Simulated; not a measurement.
# Sc4Sn8, a composed functional: a self-consistent calculation at fixed positions

Program: an electronic-structure code (development build), plane waves with its own PAW datasets. The cell matches entry 2003934 of the Crystallography Open Database, at 0.984 times its volume per atom.

## Input

Lengths are in Å, energies in eV and positions fractional. Keys for the starting density, mixing and convergence are left out.

```yaml
crystal:
  lattice:
    - [-2.10484206, 2.10484206, 15.43401671]
    - [2.10484206, -2.10484206, 15.43401671]
    - [2.10484206, 2.10484206, -15.43401671]
  atoms:
    - { symbol: Sc, position: [0.4516, 0.2016, 0.25] }
    - { symbol: Sc, position: [0.2016, 0.4516, 0.75] }
    - { symbol: Sc, position: [0.5484, 0.7984, 0.75] }
    - { symbol: Sc, position: [0.7984, 0.5484, 0.25] }
    - { symbol: Sn, position: [0.2832, 0.0332, 0.25] }
    - { symbol: Sn, position: [0.0332, 0.2832, 0.75] }
    - { symbol: Sn, position: [0.7168, 0.9668, 0.75] }
    - { symbol: Sn, position: [0.9668, 0.7168, 0.25] }
    - { symbol: Sn, position: [0.625, 0.375, 0.25] }
    - { symbol: Sn, position: [0.375, 0.625, 0.75] }
    - { symbol: Sn, position: [0.875, 0.125, 0.75] }
    - { symbol: Sn, position: [0.125, 0.875, 0.25] }
kpoints:
  mp_grid: { grid: [4, 4, 6], shift: [0.0, 0.0, 0.5] }
magnetization:
  spin_polarized: false
scf:
  occupations: { method: gaussian, width: 0.0499 }
  lower_state_search: "off"
hamiltonian:
  pseudopotentials: { kind: paw }
  xc:
    exchange: { pbe: { weight: 1.0, kappa: 0.867, mu: 0.1264 } }
    correlation: pbesol
basis:
  ecutwfc: 420
```

## Result

- Free energy: -56079.5450 eV per cell, -4673.2954 eV per atom (its zero depends on the PAW datasets)
- Energy extrapolated to zero smearing: -56079.5398 eV per cell
- Valence electrons: 156
- k-points at the start of the run: 30
- Spin: not polarised

Electrons near each atom are the smooth valence density's integral over a sphere (radii in Å: Sc 1.40, Sn 1.40). The spheres may overlap, only waves up to 11 Å⁻¹ are summed, and the values aren't ionic charges.

| Atom | Electrons |
|---|---|
| Sc 1 | 9.52 |
| Sc 2 | 9.52 |
| Sc 3 | 9.52 |
| Sc 4 | 9.52 |
| Sn 5 | 12.37 |
| Sn 6 | 12.37 |
| Sn 7 | 12.37 |
| Sn 8 | 12.37 |
| Sn 9 | 12.33 |
| Sn 10 | 12.33 |
| Sn 11 | 12.32 |
| Sn 12 | 12.32 |

Long-wave Fourier components of the smooth valence density, as its integral over the cell times exp(-iG·r), in electrons:

| h k l | d, Å | Re | Im |
|---|---|---|---|
| 2 2 -2 | 7.717 | -2.87 | 0.00 |
| 0 1 0 | 4.171 | 5.42 | 0.00 |
| 0 1 -1 | 4.171 | -5.42 | 0.00 |
| 1 0 0 | 4.171 | 5.42 | 0.00 |
| 1 0 -1 | 4.171 | 5.42 | 0.00 |
| 1 2 -2 | 3.896 | 6.19 | 0.00 |
| 1 2 -1 | 3.896 | 6.19 | 0.00 |
| 2 1 -2 | 3.896 | 6.19 | 0.00 |
| 2 1 -1 | 3.896 | -6.19 | 0.00 |
| 4 4 -4 | 3.858 | 12.3 | 0.00 |
| 2 3 -2 | 3.478 | 6.77 | 0.00 |
| 3 2 -2 | 3.478 | 6.77 | 0.00 |
| 2 3 -3 | 3.478 | -6.77 | 0.00 |
| 3 2 -3 | 3.478 | 6.77 | 0.00 |

This state isn't known to be the ground state.
